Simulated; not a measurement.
# ErIn2, PBE0: a self-consistent calculation at fixed positions

Program: an electronic-structure code (development build), plane waves with its own PAW datasets. The cell is a known structure type with other elements put in, at an estimated volume. It was generated, and needn't be a real material.

## Input

Lengths are in Å, energies in eV and positions fractional. Keys for the starting density, mixing and convergence are left out.

```yaml
crystal:
  lattice:
    - [4.187039, 0.0, 0.0]
    - [-2.09352, 3.626085, 0.0]
    - [0.0, 0.0, 4.525938]
  atoms:
    - { symbol: Er, position: [0.0, 0.0, 0.0] }
    - { symbol: In, position: [0.3333, 0.6667, 0.5] }
    - { symbol: In, position: [0.6666, 0.3333, 0.5] }
kpoints:
  mp_grid: { grid: [3, 3, 3], shift: [0, 0, 0] }
magnetization:
  spin_polarized: false
scf:
  occupations: { method: methfessel_paxton, width: 0.137 }
hamiltonian:
  pseudopotentials: { kind: paw }
  xc: pbe0
basis:
  ecutwfc: 420
```

## Result

The hybrid ran on the mesh above. Its free energy and density were then corrected to a 5×5×4 mesh, by adding the change that a PBE run showed between the two meshes.

- Free energy: -23283.3599 eV per cell, -7761.1200 eV per atom (its zero depends on the PAW datasets)
- Valence electrons: 48
- Spin: not polarised

Electrons near each atom are the smooth valence density's integral over a sphere (radii in Å: Er 1.40, In 1.40). The spheres may overlap, only waves up to 11 Å⁻¹ are summed, and the values aren't ionic charges.

| Atom | Electrons |
|---|---|
| Er 1 | 20.04 |
| In 2 | 12.09 |
| In 3 | 12.09 |

Long-wave Fourier components of the smooth valence density, as its integral over the cell times exp(-iG·r), in electrons:

| h k l | d, Å | Re | Im |
|---|---|---|---|
| 0 0 1 | 4.526 | -2.15 | 0.00 |
| 0 1 0 | 3.626 | 7.45 | 0.00 |
| 1 0 0 | 3.626 | 7.42 | 0.00 |
| 1 -1 0 | 3.626 | 7.43 | 0.00 |
| 0 1 1 | 2.830 | 21.3 | 0.00 |
| 0 1 -1 | 2.830 | 21.3 | 0.00 |
| 1 0 1 | 2.830 | 21.2 | 0.00 |
| 1 0 -1 | 2.830 | 21.2 | 0.00 |
| 1 -1 1 | 2.830 | 21.3 | 0.00 |
| 1 -1 -1 | 2.830 | 21.3 | 0.00 |
| 0 0 2 | 2.263 | 22.9 | 0.00 |
| 1 1 0 | 2.094 | 20.9 | 0.00 |
| 1 -2 0 | 2.094 | 20.8 | 0.00 |
| 2 -1 0 | 2.094 | 20.8 | 0.01 |

A later search on this cell and these settings reached a lower state, so the state above isn't the ground state.
